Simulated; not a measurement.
# VRu, r2SCAN0: a self-consistent calculation at fixed positions

Program: an electronic-structure code (development build), plane waves with its own PAW datasets. The cell matches entry 1527761 of the Crystallography Open Database, at 1.050 times its volume per atom.

## Input

Lengths are in Å, energies in eV and positions fractional. Keys for the starting density, mixing and convergence are left out.

```yaml
crystal:
  lattice:
    - [3.03896246, 0.0, 0.0]
    - [0.0, 3.03896246, 0.0]
    - [0.0, 0.0, 3.03896246]
  atoms:
    - { symbol: V, position: [0.5, 0.5, 0.5], spin: 2.0 }
    - { symbol: Ru, position: [0.0, 0.0, 0.0], spin: 2.0 }
kpoints:
  mp_grid: { grid: [6, 6, 6], shift: [0, 0, 0] }
magnetization:
  spin_polarized: true
scf:
  occupations: { method: gaussian, width: 0.1335 }
hamiltonian:
  pseudopotentials: { kind: paw }
  xc: r2scan0
basis:
  ecutwfc: 500
```

## Result

- Free energy: -8804.8902 eV per cell, -4402.4451 eV per atom (its zero depends on the PAW datasets)
- Energy extrapolated to zero smearing: -8804.8898 eV per cell
- Valence electrons: 29
- k-points at the start of the run: 20
- Spin: collinear
- Total spin moment of the cell: about 1.2 μB

Electrons near each atom are the smooth valence density's integral over a sphere (radii in Å: V 1.40, Ru 1.40). The spheres may overlap, only waves up to 11 Å⁻¹ are summed, and the values aren't ionic charges. The spin moments are the program's own, from other spheres that don't overlap.

| Atom | Electrons | Spin moment, μB |
|---|---|---|
| V 1 | 12.37 | 1.66 |
| Ru 2 | 15.33 | -0.64 |

Long-wave Fourier components of the smooth valence density, as its integral over the cell times exp(-iG·r), in electrons:

| h k l | d, Å | Re | Im |
|---|---|---|---|
| 0 0 1 | 3.039 | 1.40 | 0.00 |
| 0 1 0 | 3.039 | 1.40 | 0.00 |
| 1 0 0 | 3.039 | 1.40 | 0.00 |
| 0 1 1 | 2.149 | 12.5 | 0.00 |
| 0 1 -1 | 2.149 | 12.5 | 0.00 |
| 1 0 1 | 2.149 | 12.5 | 0.00 |
| 1 0 -1 | 2.149 | 12.5 | 0.00 |
| 1 1 0 | 2.149 | 12.5 | 0.00 |
| 1 -1 0 | 2.149 | 12.5 | 0.00 |
| 1 1 1 | 1.754 | -0.37 | 0.00 |
| 1 1 -1 | 1.754 | -0.37 | 0.00 |
| 1 -1 1 | 1.754 | -0.37 | 0.00 |
| 1 -1 -1 | 1.754 | -0.37 | 0.00 |
| 0 0 2 | 1.520 | 6.88 | 0.00 |

This state isn't known to be the ground state.
